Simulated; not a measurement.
# Si2Se4, PBE: a self-consistent calculation at fixed positions

Program: an electronic-structure code (development build), plane waves with its own PAW datasets. The cell is a known structure type with other elements put in, at an estimated volume. It was generated, and needn't be a real material.

## Input

Lengths are in Å, energies in eV and positions fractional. Keys for the starting density, mixing and convergence are left out.

```yaml
crystal:
  lattice:
    - [5.511931, 0.0, 0.0]
    - [0.0, 5.511931, 0.0]
    - [0.0, 0.0, 3.515389]
  atoms:
    - { symbol: Si, position: [0.0, 0.0, 0.0] }
    - { symbol: Si, position: [0.5, 0.5, 0.5] }
    - { symbol: Se, position: [0.3052, 0.3052, 0.0] }
    - { symbol: Se, position: [0.1948, 0.8052, 0.5] }
    - { symbol: Se, position: [0.6948, 0.6948, 0.0] }
    - { symbol: Se, position: [0.8052, 0.1948, 0.5] }
kpoints:
  mp_grid: { grid: [3, 3, 5], shift: [0.5, 0.5, 0.5] }
magnetization:
  spin_polarized: false
scf:
  occupations: { method: fermi_dirac, width: 0.0257 }
  lower_state_search: "off"
hamiltonian:
  pseudopotentials: { kind: paw }
  xc: pbe
basis:
  ecutwfc: 420
```

## Result

- Free energy: -23147.1221 eV per cell, -3857.8537 eV per atom (its zero depends on the PAW datasets)
- Energy extrapolated to zero smearing: -23147.1214 eV per cell
- Valence electrons: 72
- k-points at the start of the run: 9
- Spin: not polarised

Electrons near each atom are the smooth valence density's integral over a sphere (radii in Å: Si 1.40, Se 1.40). The spheres may overlap, only waves up to 11 Å⁻¹ are summed, and the values aren't ionic charges.

| Atom | Electrons |
|---|---|
| Si 1 | 4.00 |
| Si 2 | 4.00 |
| Se 3 | 15.33 |
| Se 4 | 15.33 |
| Se 5 | 15.33 |
| Se 6 | 15.33 |

Long-wave Fourier components of the smooth valence density, as its integral over the cell times exp(-iG·r), in electrons:

| h k l | d, Å | Re | Im |
|---|---|---|---|
| 1 1 0 | 3.897 | 9.22 | 0.00 |
| 1 -1 0 | 3.897 | 9.22 | 0.00 |
| 0 1 1 | 2.964 | -12.7 | 0.00 |
| 0 1 -1 | 2.964 | -12.7 | 0.00 |
| 1 0 1 | 2.964 | -12.7 | 0.00 |
| 1 0 -1 | 2.964 | -12.7 | 0.00 |
| 0 2 0 | 2.756 | -29.9 | 0.00 |
| 2 0 0 | 2.756 | -29.9 | 0.00 |
| 1 1 1 | 2.610 | -35.0 | 0.00 |
| 1 1 -1 | 2.610 | -35.0 | 0.00 |
| 1 -1 1 | 2.610 | 35.0 | 0.00 |
| 1 -1 -1 | 2.610 | 35.0 | 0.00 |
| 1 2 0 | 2.465 | 22.8 | 0.00 |
| 1 -2 0 | 2.465 | -22.8 | 0.00 |

This state isn't known to be the ground state.
